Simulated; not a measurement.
# CAsO4, r2SCAN: a self-consistent calculation at fixed positions

Program: an electronic-structure code (development build), plane waves with its own PAW datasets. The cell is a known structure type with other elements put in, at an estimated volume. It was generated, and needn't be a real material.

## Input

Lengths are in Å, energies in eV and positions fractional. Keys for the starting density, mixing and convergence are left out.

```yaml
crystal:
  lattice:
    - [-2.365913, 2.365913, 3.206053]
    - [2.365913, -2.365913, 3.206053]
    - [2.365913, 2.365913, -3.206053]
  atoms:
    - { symbol: C, position: [0.0, 0.0, 0.0] }
    - { symbol: As, position: [0.25, 0.75, 0.5] }
    - { symbol: O, position: [0.389, 0.35, 0.503] }
    - { symbol: O, position: [0.65, 0.153, 0.039] }
    - { symbol: O, position: [0.847, 0.886, 0.497] }
    - { symbol: O, position: [0.114, 0.611, 0.961] }
kpoints:
  mp_grid: { grid: [5, 5, 5], shift: [0.0, 0.0, 0.0] }
magnetization:
  spin_polarized: false
scf:
  occupations: { method: gaussian, width: 0.0306 }
  lower_state_search: "off"
hamiltonian:
  pseudopotentials: { kind: paw }
  xc: r2scan
basis:
  ecutwfc: 500
```

## Result

- Free energy: -7376.5105 eV per cell, -1229.4184 eV per atom (its zero depends on the PAW datasets)
- Energy extrapolated to zero smearing: -7376.5087 eV per cell
- Valence electrons: 43
- k-points at the start of the run: 21
- Spin: not polarised

Electrons near each atom are the smooth valence density's integral over a sphere (radii in Å: C 1.06, As 1.40, O 0.95). The spheres may overlap, only waves up to 11 Å⁻¹ are summed, and the values aren't ionic charges.

| Atom | Electrons |
|---|---|
| C 1 | 3.11 |
| As 2 | 14.11 |
| O 3 | 5.43 |
| O 4 | 5.43 |
| O 5 | 5.43 |
| O 6 | 5.43 |

Long-wave Fourier components of the smooth valence density, as its integral over the cell times exp(-iG·r), in electrons:

| h k l | d, Å | Re | Im |
|---|---|---|---|
| 1 0 0 | 3.807 | 2.31 | -9.41 |
| 0 1 0 | 3.807 | 2.31 | 9.41 |
| 0 1 -1 | 3.807 | 2.31 | -9.41 |
| 1 0 -1 | 3.807 | 2.31 | 9.41 |
| 0 0 1 | 3.346 | -8.57 | 0.00 |
| 1 -1 0 | 3.346 | -8.57 | 0.00 |
| 1 1 -1 | 3.206 | -6.49 | 0.00 |
| 1 -1 1 | 2.366 | -4.30 | 0.00 |
| 1 -1 -1 | 2.366 | -4.30 | 0.00 |
| 0 2 -1 | 2.315 | 9.58 | -13.7 |
| 1 1 0 | 2.315 | 9.58 | 13.7 |
| 1 1 -2 | 2.315 | 9.58 | 13.7 |
| 2 0 -1 | 2.315 | 9.58 | -13.7 |
| 1 0 1 | 2.010 | 3.07 | 8.12 |

This state isn't known to be the ground state.
